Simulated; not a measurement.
# PdSbMnTb4As4, PBE: a self-consistent calculation at fixed positions

Program: an electronic-structure code (development build), plane waves with its own PAW datasets. The cell is a stack of two films. It was generated, and needn't be a real material.

## Input

Lengths are in Å, energies in eV and positions fractional. Keys for the starting density, mixing and convergence are left out.

```yaml
crystal:
  lattice:
    - [4.390587, 0.017984, -0.046018]
    - [2.210868, 3.777907, -0.033452]
    - [-0.185261, -0.048544, 17.706311]
  atoms:
    - { symbol: Pd, position: [0.649346, 0.296725, 0.160514] }
    - { symbol: Sb, position: [0.018084, 0.616484, 0.063194] }
    - { symbol: Mn, position: [0.346196, 0.985739, 0.103149] }
    - { symbol: Tb, position: [0.02234, 0.989863, 0.379032] }
    - { symbol: Tb, position: [0.4468, 0.340853, 0.563542] }
    - { symbol: Tb, position: [0.732559, 0.673063, 0.746368] }
    - { symbol: Tb, position: [0.029104, 0.985562, 0.921619] }
    - { symbol: As, position: [0.343137, 0.362715, 0.281153] }
    - { symbol: As, position: [0.7327, 0.686474, 0.469078] }
    - { symbol: As, position: [0.109321, 0.938343, 0.649544] }
    - { symbol: As, position: [0.399537, 0.306436, 0.837574] }
kpoints:
  mp_grid: { grid: [5, 5, 1], shift: [0.0, 0.0, 0.0] }
magnetization:
  spin_polarized: false
scf:
  occupations: { method: fermi_dirac }
  lower_state_search: "off"
hamiltonian:
  pseudopotentials: { kind: paw }
  xc: pbe
basis:
  ecutwfc: 420
```

## Result

- Free energy: -76542.7035 eV per cell, -6958.4276 eV per atom (its zero depends on the PAW datasets)
- Energy extrapolated to zero smearing: -76540.9347 eV per cell
- Valence electrons: 184
- k-points at the start of the run: 13
- Spin: not polarised

Electrons near each atom are the smooth valence density's integral over a sphere (radii in Å: Pd 1.40, Sb 1.40, Mn 1.40, Tb 1.40, As 1.40). The spheres may overlap, only waves up to 11 Å⁻¹ are summed, and the values aren't ionic charges.

| Atom | Electrons |
|---|---|
| Pd 1 | 17.18 |
| Sb 2 | 13.23 |
| Mn 3 | 14.41 |
| Tb 4 | 16.80 |
| Tb 5 | 16.83 |
| Tb 6 | 16.80 |
| Tb 7 | 16.83 |
| As 8 | 13.90 |
| As 9 | 14.12 |
| As 10 | 14.15 |
| As 11 | 14.20 |

Long-wave Fourier components of the smooth valence density, as its integral over the cell times exp(-iG·r), in electrons:

| h k l | d, Å | Re | Im |
|---|---|---|---|
| 0 0 1 | 17.703 | 1.74 | -0.61 |
| 0 0 2 | 8.852 | 0.83 | -10.2 |
| 0 0 3 | 5.901 | -13.2 | -14.4 |
| 0 0 4 | 4.426 | -25.8 | -7.90 |
| 1 1 0 | 3.807 | 13.6 | 18.7 |
| 1 0 0 | 3.780 | 0.16 | -7.54 |
| 0 1 0 | 3.769 | 8.11 | -6.64 |
| 1 1 -1 | 3.738 | -8.40 | 6.58 |
| 1 0 -1 | 3.708 | 10.3 | -11.8 |
| 1 1 1 | 3.706 | 3.46 | -5.68 |
| 0 1 -1 | 3.690 | 22.1 | -6.60 |
| 1 0 1 | 3.685 | 1.80 | -5.54 |
| 0 1 1 | 3.682 | -9.21 | -5.31 |
| 0 0 5 | 3.541 | -18.2 | 8.02 |

This state isn't known to be the ground state.
